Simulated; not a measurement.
# Au2Cr4S8, a composed functional: a self-consistent calculation at fixed positions

Program: an electronic-structure code (development build), plane waves with its own PAW datasets. The cell is a known structure type with other elements put in, at an estimated volume. It was generated, and needn't be a real material.

## Input

Lengths are in Å, energies in eV and positions fractional. Keys for the starting density, mixing and convergence are left out.

```yaml
crystal:
  lattice:
    - [0.0, 4.94897, 4.94897]
    - [4.94897, 0.0, 4.94897]
    - [4.94897, 4.94897, 0.0]
  atoms:
    - { symbol: Au, position: [0.0, 0.0, 0.0] }
    - { symbol: Au, position: [0.25, 0.25, 0.25] }
    - { symbol: Cr, position: [0.625, 0.625, 0.625] }
    - { symbol: Cr, position: [0.125, 0.625, 0.625] }
    - { symbol: Cr, position: [0.625, 0.625, 0.125] }
    - { symbol: Cr, position: [0.625, 0.125, 0.625] }
    - { symbol: S, position: [0.385, 0.385, 0.385] }
    - { symbol: S, position: [0.405, 0.865, 0.865] }
    - { symbol: S, position: [0.385, 0.385, 0.845] }
    - { symbol: S, position: [0.865, 0.405, 0.865] }
    - { symbol: S, position: [0.845, 0.385, 0.385] }
    - { symbol: S, position: [0.865, 0.865, 0.865] }
    - { symbol: S, position: [0.385, 0.845, 0.385] }
    - { symbol: S, position: [0.865, 0.865, 0.405] }
kpoints:
  mp_grid: { grid: [3, 3, 3], shift: [0.0, 0.0, 0.0] }
magnetization:
  spin_polarized: false
scf:
  occupations: { method: cold, width: 0.1698 }
  lower_state_search: "off"
hamiltonian:
  pseudopotentials: { kind: paw }
  xc: { exchange: { rpbe: 0.2, rpw86: 0.8 }, correlation: pbesol }
basis:
  ecutwfc: 420
```

## Result

- Free energy: -47406.0746 eV per cell, -3386.1482 eV per atom (its zero depends on the PAW datasets)
- Energy extrapolated to zero smearing: -47406.0414 eV per cell
- Valence electrons: 142
- k-points at the start of the run: 4
- Spin: not polarised

Electrons near each atom are the smooth valence density's integral over a sphere (radii in Å: Au 1.40, Cr 1.40, S 1.32). The spheres may overlap, only waves up to 11 Å⁻¹ are summed, and the values aren't ionic charges.

| Atom | Electrons |
|---|---|
| Au 1 | 18.17 |
| Au 2 | 18.17 |
| Cr 3 | 13.57 |
| Cr 4 | 13.57 |
| Cr 5 | 13.57 |
| Cr 6 | 13.57 |
| S 7 | 5.55 |
| S 8 | 5.55 |
| S 9 | 5.55 |
| S 10 | 5.55 |
| S 11 | 5.55 |
| S 12 | 5.55 |
| S 13 | 5.55 |
| S 14 | 5.55 |

Long-wave Fourier components of the smooth valence density, as its integral over the cell times exp(-iG·r), in electrons:

| h k l | d, Å | Re | Im |
|---|---|---|---|
| 0 0 1 | 5.715 | -3.52 | 3.52 |
| 0 1 0 | 5.715 | -3.52 | 3.52 |
| 1 0 0 | 5.715 | -3.52 | 3.52 |
| 1 1 1 | 5.715 | -3.52 | -3.52 |
| 0 1 -1 | 3.499 | 26.5 | 0.00 |
| 1 0 -1 | 3.499 | 26.5 | 0.00 |
| 1 1 2 | 3.499 | 26.5 | 0.00 |
| 1 -1 0 | 3.499 | 26.5 | 0.00 |
| 1 2 1 | 3.499 | 26.5 | 0.00 |
| 2 1 1 | 3.499 | 26.5 | 0.00 |
| 0 1 2 | 2.984 | 24.3 | 24.3 |
| 0 2 1 | 2.984 | 24.3 | 24.3 |
| 1 0 2 | 2.984 | 24.3 | 24.3 |
| 1 1 -1 | 2.984 | 24.3 | -24.3 |

This state isn't known to be the ground state.
